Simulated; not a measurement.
# Cr2As2, PBE: a self-consistent calculation at fixed positions

Program: an electronic-structure code (development build), plane waves with its own PAW datasets. The cell is a known structure type with other elements put in, at an estimated volume. It was generated, and needn't be a real material.

## Input

Lengths are in Å, energies in eV and positions fractional. Keys for the starting density, mixing and convergence are left out.

```yaml
crystal:
  lattice:
    - [2.54464873, 2.54464873, 0.0]
    - [-2.54464873, 2.54464873, 0.0]
    - [0.0, 0.0, 5.08929746]
  atoms:
    - { symbol: Cr, position: [0.0, 0.0, 0.0], spin: 3.0 }
    - { symbol: Cr, position: [0.5, 0.5, 0.5], spin: 3.0 }
    - { symbol: As, position: [0.0, 0.0, 0.5] }
    - { symbol: As, position: [0.5, 0.5, 0.0] }
kpoints:
  mp_grid: { grid: [5, 5, 4], shift: [0.0, 0.0, 0.5] }
magnetization:
  spin_polarized: true
scf:
  occupations: { method: fermi_dirac }
hamiltonian:
  pseudopotentials: { kind: paw }
  xc: pbe
basis:
  ecutwfc: 420
```

## Result

- Free energy: -16467.8165 eV per cell, -4116.9541 eV per atom (its zero depends on the PAW datasets)
- Energy extrapolated to zero smearing: -16467.7858 eV per cell
- Valence electrons: 58
- k-points at the start of the run: 12
- Spin: collinear
- Total spin moment of the cell: about 5.8 μB

Electrons near each atom are the smooth valence density's integral over a sphere (radii in Å: Cr 1.40, As 1.40). The spheres may overlap, only waves up to 11 Å⁻¹ are summed, and the values aren't ionic charges. The spin moments are the program's own, from other spheres that don't overlap.

| Atom | Electrons | Spin moment, μB |
|---|---|---|
| Cr 1 | 13.33 | 2.81 |
| Cr 2 | 13.33 | 2.81 |
| As 3 | 14.32 | -0.14 |
| As 4 | 14.32 | -0.14 |

Long-wave Fourier components of the smooth valence density, as the integral over the cell of the density times exp(-iG·r), in electrons:

| h k l | d, Å | Re | Im |
|---|---|---|---|
| 0 1 1 | 2.938 | -1.36 | 0.00 |
| 0 1 -1 | 2.938 | -1.36 | 0.00 |
| 1 0 1 | 2.938 | -1.36 | 0.00 |
| 1 0 -1 | 2.938 | -1.36 | 0.00 |
| 0 0 2 | 2.545 | 34.4 | 0.00 |
| 1 1 0 | 2.545 | 34.4 | 0.00 |
| 1 -1 0 | 2.545 | 34.4 | 0.00 |
| 0 2 0 | 1.799 | 24.5 | 0.00 |
| 1 1 2 | 1.799 | 24.5 | 0.00 |
| 1 1 -2 | 1.799 | 24.5 | 0.00 |
| 1 -1 2 | 1.799 | 24.5 | 0.00 |
| 1 -1 -2 | 1.799 | 24.5 | 0.00 |
| 2 0 0 | 1.799 | 24.5 | 0.00 |
| 0 1 3 | 1.534 | -1.02 | 0.00 |

This state isn't known to be the ground state.
